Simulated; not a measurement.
# Pr3Zr3Na3, a composed functional: a self-consistent calculation at fixed positions

Program: an electronic-structure code (development build), plane waves with its own PAW datasets. The cell is a known structure type with other elements put in, at an estimated volume. It was generated, and needn't be a real material.

## Input

Lengths are in Å, energies in eV and positions fractional. Keys for the starting density, mixing and convergence are left out.

```yaml
crystal:
  lattice:
    - [3.8721146, 6.70669579, 0.0]
    - [-3.8721146, 6.70669579, 0.0]
    - [0.0, 0.0, 4.5353542]
  atoms:
    - { symbol: Pr, position: [0.58365, 0.41635, 0.5] }
    - { symbol: Pr, position: [0.41635, 0.0, 0.5] }
    - { symbol: Pr, position: [0.0, 0.58365, 0.5] }
    - { symbol: Zr, position: [0.0, 0.0, 0.5] }
    - { symbol: Zr, position: [0.33333, 0.33334, 0.0] }
    - { symbol: Zr, position: [0.66667, 0.66666, 0.0] }
    - { symbol: Na, position: [0.24098, 0.75902, 0.0] }
    - { symbol: Na, position: [0.75902, 0.0, 0.0] }
    - { symbol: Na, position: [0.0, 0.24098, 0.0] }
kpoints:
  mp_grid: { grid: [3, 3, 4], shift: [0.0, 0.0, 0.5] }
magnetization:
  spin_polarized: false
scf:
  occupations: { method: fermi_dirac }
  lower_state_search: "off"
hamiltonian:
  pseudopotentials: { kind: paw }
  xc: { exchange: rpw86, correlation: pbe }
basis:
  ecutwfc: 420
```

## Result

- Free energy: -38126.7628 eV per cell, -4236.3070 eV per atom (its zero depends on the PAW datasets)
- Energy extrapolated to zero smearing: -38126.0614 eV per cell
- Valence electrons: 102
- k-points at the start of the run: 6
- Spin: not polarised

Electrons near each atom are the smooth valence density's integral over a sphere (radii in Å: Pr 1.40, Zr 1.40, Na 1.40). The spheres may overlap, only waves up to 11 Å⁻¹ are summed, and the values aren't ionic charges.

| Atom | Electrons |
|---|---|
| Pr 1 | 10.49 |
| Pr 2 | 10.49 |
| Pr 3 | 10.49 |
| Zr 4 | 10.07 |
| Zr 5 | 10.08 |
| Zr 6 | 10.08 |
| Na 7 | 8.58 |
| Na 8 | 8.58 |
| Na 9 | 8.58 |

Long-wave Fourier components of the smooth valence density, as its integral over the cell times exp(-iG·r), in electrons:

| h k l | d, Å | Re | Im |
|---|---|---|---|
| 1 1 0 | 6.707 | 1.39 | 0.00 |
| 0 1 0 | 6.707 | 1.39 | 0.00 |
| 1 0 0 | 6.707 | 1.39 | 0.00 |
| 0 0 1 | 4.535 | 5.58 | 0.00 |
| 1 2 0 | 3.872 | 7.00 | -0.31 |
| 1 -1 0 | 3.872 | 7.00 | -0.31 |
| 2 1 0 | 3.872 | 7.00 | 0.31 |
| 0 1 1 | 3.757 | -1.34 | 0.00 |
| 0 1 -1 | 3.757 | -1.34 | 0.00 |
| 1 0 1 | 3.757 | -1.34 | 0.00 |
| 1 0 -1 | 3.757 | -1.34 | 0.00 |
| 1 1 1 | 3.757 | -1.34 | 0.00 |
| 1 1 -1 | 3.757 | -1.34 | 0.00 |
| 2 2 0 | 3.353 | 5.90 | 0.00 |

This state isn't known to be the ground state.
